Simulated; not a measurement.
# EuF2, PBEsol +U with spin-orbit coupling: a self-consistent calculation at fixed positions

Program: an electronic-structure code (development build), plane waves with its own PAW datasets. The cell is a known structure type with other elements put in, at an estimated volume. It was generated, and needn't be a real material.

## Input

Lengths are in Å, energies in eV and positions fractional. Keys for the starting density, mixing and convergence are left out.

```yaml
crystal:
  lattice:
    - [0.0, 2.94800293, 2.94800293]
    - [2.94800293, 0.0, 2.94800293]
    - [2.94800293, 2.94800293, 0.0]
  atoms:
    - { symbol: Eu, position: [0.0, 0.0, 0.0] }
    - { symbol: F, position: [0.25, 0.25, 0.25] }
    - { symbol: F, position: [0.75, 0.75, 0.75] }
kpoints:
  mp_grid: { grid: [5, 5, 5], shift: [0.0, 0.0, 0.0] }
magnetization:
  noncollinear: true
  spin_orbit: true
scf:
  occupations: { method: fermi_dirac }
hamiltonian:
  pseudopotentials: { kind: paw_fr }
  xc: pbesol
  hubbard:
    projectors: all-electron-ortho-atomic
    sites: [{ species: Eu, l: f, u_eff: 3.44 }]
basis:
  ecutwfc: 420
```

## Result

- Free energy: -10273.0405 eV per cell, -3424.3468 eV per atom (its zero depends on the PAW datasets)
- Energy extrapolated to zero smearing: -10272.9664 eV per cell
- Valence electrons: 31
- k-points at the start of the run: 10
- Spin: spinor wavefunctions, with every site's spin moment under 0.01 μB

Electrons near each atom are the smooth valence density's integral over a sphere (radii in Å: Eu 1.40, F 0.96). The spheres may overlap, only waves up to 11 Å⁻¹ are summed, and the values aren't ionic charges.

| Atom | Electrons |
|---|---|
| Eu 1 | 14.68 |
| F 2 | 6.69 |
| F 3 | 6.69 |

Eigenvalues of the Hubbard occupation matrices (spin and orbital together):

- Eu 1 4f: 0.00 0.00 0.00 0.00 0.01 0.01 0.36 0.36 1.00 1.00 1.00 1.00 1.00 1.00

Long-wave Fourier components of the smooth valence density, as its integral over the cell times exp(-iG·r), in electrons:

| h k l | d, Å | Re | Im |
|---|---|---|---|
| 0 0 1 | 3.404 | 10.7 | 0.00 |
| 0 1 0 | 3.404 | 10.7 | 0.00 |
| 1 0 0 | 3.404 | 10.7 | 0.00 |
| 1 1 1 | 3.404 | 10.7 | 0.00 |
| 0 1 1 | 2.948 | -1.31 | 0.00 |
| 1 0 1 | 2.948 | -1.31 | 0.00 |
| 1 1 0 | 2.948 | -1.31 | 0.00 |
| 0 1 -1 | 2.085 | 14.7 | 0.00 |
| 1 0 -1 | 2.085 | 14.7 | 0.00 |
| 1 1 2 | 2.085 | 14.7 | 0.00 |
| 1 2 1 | 2.085 | 14.7 | 0.00 |
| 1 -1 0 | 2.085 | 14.7 | 0.00 |
| 2 1 1 | 2.085 | 14.7 | 0.00 |
| 0 1 2 | 1.778 | 4.87 | 0.00 |

A later search on this cell and these settings reached a state 2305 meV per atom lower, so the state above isn't the ground state.
